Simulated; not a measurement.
# Cd2Cr4O8, PBE: a self-consistent calculation at fixed positions

Program: an electronic-structure code (development build), plane waves with its own PAW datasets. The cell is strained, with displaced atoms. It was generated, and needn't be a real material.

## Input

Lengths are in Å, energies in eV and positions fractional. Keys for the starting density, mixing and convergence are left out.

```yaml
crystal:
  lattice:
    - [0.002319, 4.310482, 4.543327]
    - [4.265386, 0.064876, 4.48077]
    - [4.278684, 4.261222, 0.051578]
  atoms:
    - { symbol: Cd, position: [0.995723, 0.007367, 0.001381] }
    - { symbol: Cd, position: [0.257129, 0.238644, 0.25242] }
    - { symbol: Cr, position: [0.623072, 0.625784, 0.628191] }
    - { symbol: Cr, position: [0.121385, 0.626527, 0.627994] }
    - { symbol: Cr, position: [0.625057, 0.626084, 0.122958] }
    - { symbol: Cr, position: [0.631484, 0.121766, 0.627201] }
    - { symbol: O, position: [0.378306, 0.394619, 0.383016] }
    - { symbol: O, position: [0.398735, 0.861909, 0.856281] }
    - { symbol: O, position: [0.386137, 0.386805, 0.842535] }
    - { symbol: O, position: [0.867941, 0.40374, 0.86455] }
    - { symbol: O, position: [0.845666, 0.382486, 0.391221] }
    - { symbol: O, position: [0.869422, 0.864739, 0.863766] }
    - { symbol: O, position: [0.38682, 0.846095, 0.381493] }
    - { symbol: O, position: [0.865772, 0.862109, 0.402529] }
kpoints:
  mp_grid: { grid: [4, 4, 4], shift: [0.5, 0.0, 0.0] }
magnetization:
  spin_polarized: true
scf:
  occupations: { method: fermi_dirac }
hamiltonian:
  pseudopotentials: { kind: paw }
  xc: pbe
basis:
  ecutwfc: 420
```

## Result

- Free energy: -34561.5023 eV per cell, -2468.6787 eV per atom (its zero depends on the PAW datasets)
- Energy extrapolated to zero smearing: -34561.5016 eV per cell
- Valence electrons: 144
- k-points at the start of the run: 32
- Spin: collinear
- Total spin moment of the cell: about 0.0 μB

Electrons near each atom are the smooth valence density's integral over a sphere (radii in Å: Cd 1.40, Cr 1.40, O 0.95). The spheres may overlap, only waves up to 11 Å⁻¹ are summed, and the values aren't ionic charges. The spin moments are the program's own, from other spheres that don't overlap.

| Atom | Electrons | Spin moment, μB |
|---|---|---|
| Cd 1 | 19.33 | 0.00 |
| Cd 2 | 19.27 | 0.00 |
| Cr 3 | 13.62 | 2.38 |
| Cr 4 | 13.58 | -2.41 |
| Cr 5 | 13.48 | -2.43 |
| Cr 6 | 13.50 | 2.41 |
| O 7 | 5.68 | 0.01 |
| O 8 | 5.70 | 0.00 |
| O 9 | 5.70 | -0.01 |
| O 10 | 5.73 | 0.01 |
| O 11 | 5.68 | -0.01 |
| O 12 | 5.71 | 0.01 |
| O 13 | 5.73 | 0.01 |
| O 14 | 5.71 | -0.01 |

Long-wave Fourier components of the smooth valence density, as the integral over the cell of the density times exp(-iG·r), in electrons:

| h k l | d, Å | Re | Im |
|---|---|---|---|
| 1 1 1 | 5.048 | -2.24 | -2.14 |
| 1 0 0 | 5.044 | -2.43 | 2.95 |
| 0 0 1 | 4.971 | -2.56 | 3.14 |
| 0 1 0 | 4.950 | -1.30 | 2.44 |
| 1 1 0 | 4.485 | 0.57 | -0.79 |
| 0 1 1 | 4.271 | -0.46 | -1.89 |
| 1 0 1 | 4.252 | -0.64 | 1.25 |
| 2 1 1 | 3.127 | 27.9 | -1.91 |
| 1 0 -1 | 3.097 | 28.1 | -0.31 |
| 1 2 1 | 3.089 | 27.9 | 1.35 |
| 0 1 -1 | 3.046 | 27.7 | 0.70 |
| 1 1 2 | 3.019 | 27.4 | -0.77 |
| 1 -1 0 | 3.008 | 27.3 | 0.30 |
| 2 1 0 | 2.700 | 23.3 | 24.8 |

This state isn't known to be the ground state.
